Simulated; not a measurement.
# TiNaO2, r2SCAN: a self-consistent calculation at fixed positions

Program: an electronic-structure code (development build), plane waves with its own PAW datasets. The cell is a known structure type with other elements put in, then strained and with its atoms displaced. It was generated, and needn't be a real material.

## Input

Lengths are in Å, energies in eV and positions fractional. Keys for the starting density, mixing and convergence are left out.

```yaml
crystal:
  lattice:
    - [1.550918, 2.645864, -0.001968]
    - [-1.548971, 2.64474, -0.004463]
    - [-1.544685, 0.87386, 6.053467]
  atoms:
    - { symbol: Ti, position: [0.023678, 0.974059, 0.998094] }
    - { symbol: Na, position: [0.502188, 0.002636, 0.499001] }
    - { symbol: O, position: [0.254037, 0.453488, 0.821831] }
    - { symbol: O, position: [0.733945, 0.544131, 0.180053] }
kpoints:
  mp_grid: { grid: [7, 7, 3], shift: [0.5, 0.5, 0.0] }
magnetization:
  spin_polarized: true
scf:
  occupations: { method: fermi_dirac, width: 0.1347 }
hamiltonian:
  pseudopotentials: { kind: paw }
  xc: r2scan
basis:
  ecutwfc: 500
```

## Result

- Free energy: -5135.2878 eV per cell, -1283.8219 eV per atom (its zero depends on the PAW datasets)
- Energy extrapolated to zero smearing: -5135.2445 eV per cell
- Valence electrons: 33
- k-points at the start of the run: 74
- Spin: collinear
- Total spin moment of the cell: about 1.0 μB

Electrons near each atom are the smooth valence density's integral over a sphere (radii in Å: Ti 1.40, Na 1.40, O 0.95). The spheres may overlap, only waves up to 11 Å⁻¹ are summed, and the values aren't ionic charges. The spin moments are the program's own, from other spheres that don't overlap.

| Atom | Electrons | Spin moment, μB |
|---|---|---|
| Ti 1 | 11.37 | 0.65 |
| Na 2 | 8.25 | 0.01 |
| O 3 | 5.74 | 0.00 |
| O 4 | 5.72 | 0.00 |

Long-wave Fourier components of the smooth valence density, as its integral over the cell times exp(-iG·r), in electrons:

| h k l | d, Å | Re | Im |
|---|---|---|---|
| 0 0 1 | 6.056 | 7.12 | 0.03 |
| 0 0 2 | 3.028 | 8.04 | 0.33 |
| 1 0 0 | 2.647 | -0.39 | -0.90 |
| 0 1 1 | 2.644 | -1.22 | 1.20 |
| 1 1 0 | 2.619 | -1.63 | 0.20 |
| 0 1 0 | 2.567 | 4.73 | 0.88 |
| 1 0 -1 | 2.566 | 5.00 | -1.48 |
| 1 1 1 | 2.538 | 4.68 | -0.29 |
| 1 0 1 | 2.305 | 17.9 | -0.62 |
| 0 1 2 | 2.301 | 17.5 | 1.01 |
| 1 1 -1 | 2.288 | 17.2 | 0.09 |
| 0 1 -1 | 2.156 | -4.83 | 0.88 |
| 1 0 -2 | 2.154 | -5.31 | -1.02 |
| 1 1 2 | 2.136 | -4.43 | 0.16 |

This state isn't known to be the ground state.
